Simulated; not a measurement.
# WBa2CdO6, r2SCAN: a self-consistent calculation at fixed positions

Program: an electronic-structure code (development build), plane waves with its own PAW datasets. The cell is a known structure type with other elements put in, then strained and with its atoms displaced. It was generated, and needn't be a real material.

## Input

Lengths are in Å, energies in eV and positions fractional. Keys for the starting density, mixing and convergence are left out.

```yaml
crystal:
  lattice:
    - [0.021449, 4.349793, 4.183566]
    - [4.224162, 0.084353, 4.120661]
    - [4.222713, 4.28544, 0.085801]
  atoms:
    - { symbol: W, position: [0.996669, 0.998022, 0.978108] }
    - { symbol: Ba, position: [0.263539, 0.24798, 0.239292] }
    - { symbol: Ba, position: [0.762302, 0.740228, 0.739127] }
    - { symbol: Cd, position: [0.513157, 0.517094, 0.491039] }
    - { symbol: O, position: [0.777062, 0.220118, 0.226105] }
    - { symbol: O, position: [0.227907, 0.76307, 0.23349] }
    - { symbol: O, position: [0.221616, 0.783205, 0.779548] }
    - { symbol: O, position: [0.78901, 0.225479, 0.7583] }
    - { symbol: O, position: [0.240162, 0.213854, 0.769553] }
    - { symbol: O, position: [0.779242, 0.783893, 0.19942] }
kpoints:
  mp_grid: { grid: [4, 4, 4], shift: [0.0, 0.5, 0.5] }
magnetization:
  spin_polarized: false
scf:
  occupations: { method: cold, width: 0.0818 }
  lower_state_search: "off"
hamiltonian:
  pseudopotentials: { kind: paw }
  xc: r2scan
basis:
  ecutwfc: 500
```

## Result

- Free energy: -34015.5184 eV per cell, -3401.5518 eV per atom (its zero depends on the PAW datasets)
- Energy extrapolated to zero smearing: -34015.5184 eV per cell
- Valence electrons: 90
- k-points at the start of the run: 32
- Spin: not polarised

Electrons near each atom are the smooth valence density's integral over a sphere (radii in Å: W 1.40, Ba 1.40, Cd 1.40, O 0.95). The spheres may overlap, only waves up to 11 Å⁻¹ are summed, and the values aren't ionic charges.

| Atom | Electrons |
|---|---|
| W 1 | 14.19 |
| Ba 2 | 7.33 |
| Ba 3 | 7.33 |
| Cd 4 | 18.68 |
| O 5 | 5.72 |
| O 6 | 5.69 |
| O 7 | 5.90 |
| O 8 | 5.82 |
| O 9 | 5.76 |
| O 10 | 5.88 |

Long-wave Fourier components of the smooth valence density, as its integral over the cell times exp(-iG·r), in electrons:

| h k l | d, Å | Re | Im |
|---|---|---|---|
| 1 1 1 | 4.920 | -0.94 | 3.77 |
| 1 0 0 | 4.887 | -1.08 | 1.35 |
| 0 1 0 | 4.790 | -0.81 | 1.88 |
| 0 0 1 | 4.787 | -1.46 | 0.56 |
| 1 0 1 | 4.273 | 25.3 | 1.77 |
| 0 1 1 | 4.213 | 25.7 | 1.49 |
| 1 1 0 | 4.107 | 25.4 | -1.91 |
| 2 1 1 | 3.015 | 18.7 | -1.57 |
| 1 1 2 | 3.007 | 18.6 | 3.09 |
| 1 -1 0 | 2.993 | 19.2 | -0.37 |
| 1 2 1 | 2.949 | 18.5 | -1.25 |
| 1 0 -1 | 2.933 | 18.6 | -3.17 |
| 0 1 -1 | 2.910 | 18.4 | -2.51 |
| 2 1 2 | 2.595 | -8.14 | 4.00 |

This state isn't known to be the ground state.
